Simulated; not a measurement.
# AuLu, PBEsol: a self-consistent calculation at fixed positions

Program: an electronic-structure code (development build), plane waves with its own PAW datasets. The cell is strained, with displaced atoms. It was generated, and needn't be a real material.

## Input

Lengths are in Å, energies in eV and positions fractional. Keys for the starting density, mixing and convergence are left out.

```yaml
crystal:
  lattice:
    - [3.523755, 0.003454, 0.00433]
    - [0.003454, 3.529339, 0.001429]
    - [0.00433, 0.001429, 3.531551]
  atoms:
    - { symbol: Au, position: [0.10598, 0.983826, 0.953617] }
    - { symbol: Lu, position: [0.470542, 0.597091, 0.49424] }
kpoints:
  mp_grid: { grid: [5, 5, 5], shift: [0.0, 0.5, 0.0] }
magnetization:
  spin_polarized: false
scf:
  occupations: { method: methfessel_paxton, width: 0.2215 }
  lower_state_search: "off"
hamiltonian:
  pseudopotentials: { kind: paw }
  xc: pbesol
basis:
  ecutwfc: 420
```

## Result

- Free energy: -27619.5849 eV per cell, -13809.7924 eV per atom (its zero depends on the PAW datasets)
- Energy extrapolated to zero smearing: -27619.5852 eV per cell
- Valence electrons: 44
- k-points at the start of the run: 63
- Spin: not polarised

Electrons near each atom are the smooth valence density's integral over a sphere (radii in Å: Au 1.40, Lu 1.40). The spheres may overlap, only waves up to 11 Å⁻¹ are summed, and the values aren't ionic charges.

| Atom | Electrons |
|---|---|
| Au 1 | 18.04 |
| Lu 2 | 23.08 |

Long-wave Fourier components of the smooth valence density, as its integral over the cell times exp(-iG·r), in electrons:

| h k l | d, Å | Re | Im |
|---|---|---|---|
| 0 0 1 | 3.531 | -5.95 | 3.17 |
| 0 1 0 | 3.529 | -2.08 | 12.1 |
| 1 0 0 | 3.524 | -7.95 | -11.7 |
| 1 0 1 | 2.498 | 23.8 | -0.19 |
| 0 1 1 | 2.497 | 21.6 | -4.54 |
| 1 1 0 | 2.496 | 22.0 | -11.4 |
| 0 1 -1 | 2.495 | 21.6 | -11.0 |
| 1 0 -1 | 2.491 | 20.5 | -5.60 |
| 1 -1 0 | 2.491 | 17.5 | 4.13 |
| 1 1 1 | 2.041 | -5.00 | 2.94 |
| 1 -1 1 | 2.037 | -2.33 | -12.8 |
| 1 1 -1 | 2.036 | -6.81 | 0.31 |
| 1 -1 -1 | 2.035 | -5.88 | -15.0 |
| 0 0 2 | 1.766 | 15.4 | 3.85 |

This state isn't known to be the ground state.
